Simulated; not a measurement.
# Sn2Ta6, PBE: a self-consistent calculation at fixed positions

Program: an electronic-structure code (development build), plane waves with its own PAW datasets. The cell matches entry 4123983 of the Crystallography Open Database, at 0.989 times its volume per atom.

## Input

Lengths are in Å, energies in eV and positions fractional. Keys for the starting density, mixing and convergence are left out.

```yaml
crystal:
  lattice:
    - [5.257227, 0.0, 0.0]
    - [0.0, 5.257227, 0.0]
    - [0.0, 0.0, 5.257227]
  atoms:
    - { symbol: Sn, position: [0.0, 0.0, 0.0] }
    - { symbol: Sn, position: [0.5, 0.5, 0.5] }
    - { symbol: Ta, position: [0.25, 0.0, 0.5] }
    - { symbol: Ta, position: [0.5, 0.75, 0.0] }
    - { symbol: Ta, position: [0.75, 0.0, 0.5] }
    - { symbol: Ta, position: [0.5, 0.25, 0.0] }
    - { symbol: Ta, position: [0.0, 0.5, 0.75] }
    - { symbol: Ta, position: [0.0, 0.5, 0.25] }
kpoints:
  mp_grid: { grid: [4, 4, 4], shift: [0.0, 0.0, 0.0] }
magnetization:
  spin_polarized: false
scf:
  occupations: { method: gaussian, width: 0.0126 }
  lower_state_search: "off"
hamiltonian:
  pseudopotentials: { kind: paw }
  xc: pbe
basis:
  ecutwfc: 420
```

## Result

- Free energy: -71642.1087 eV per cell, -8955.2636 eV per atom (its zero depends on the PAW datasets)
- Energy extrapolated to zero smearing: -71642.1073 eV per cell
- Valence electrons: 106
- k-points at the start of the run: 10
- Spin: not polarised

Electrons near each atom are the smooth valence density's integral over a sphere (radii in Å: Sn 1.40, Ta 1.40). The spheres may overlap, only waves up to 11 Å⁻¹ are summed, and the values aren't ionic charges.

| Atom | Electrons |
|---|---|
| Sn 1 | 12.66 |
| Sn 2 | 12.66 |
| Ta 3 | 11.34 |
| Ta 4 | 11.34 |
| Ta 5 | 11.34 |
| Ta 6 | 11.34 |
| Ta 7 | 11.34 |
| Ta 8 | 11.34 |

Long-wave Fourier components of the smooth valence density, as its integral over the cell times exp(-iG·r), in electrons:

| h k l | d, Å | Re | Im |
|---|---|---|---|
| 0 1 1 | 3.717 | 2.78 | 0.00 |
| 0 1 -1 | 3.717 | 2.78 | 0.00 |
| 1 0 1 | 3.717 | 2.78 | 0.00 |
| 1 0 -1 | 3.717 | 2.78 | 0.00 |
| 1 1 0 | 3.717 | 2.78 | 0.00 |
| 1 -1 0 | 3.717 | 2.78 | 0.00 |
| 0 0 2 | 2.629 | 25.6 | 0.00 |
| 0 2 0 | 2.629 | 25.6 | 0.00 |
| 2 0 0 | 2.629 | 25.6 | 0.00 |
| 0 1 2 | 2.351 | 18.3 | 0.00 |
| 0 1 -2 | 2.351 | 18.3 | 0.00 |
| 0 2 1 | 2.351 | -18.3 | 0.00 |
| 0 2 -1 | 2.351 | -18.3 | 0.00 |
| 1 0 2 | 2.351 | -18.3 | 0.00 |

This state isn't known to be the ground state.
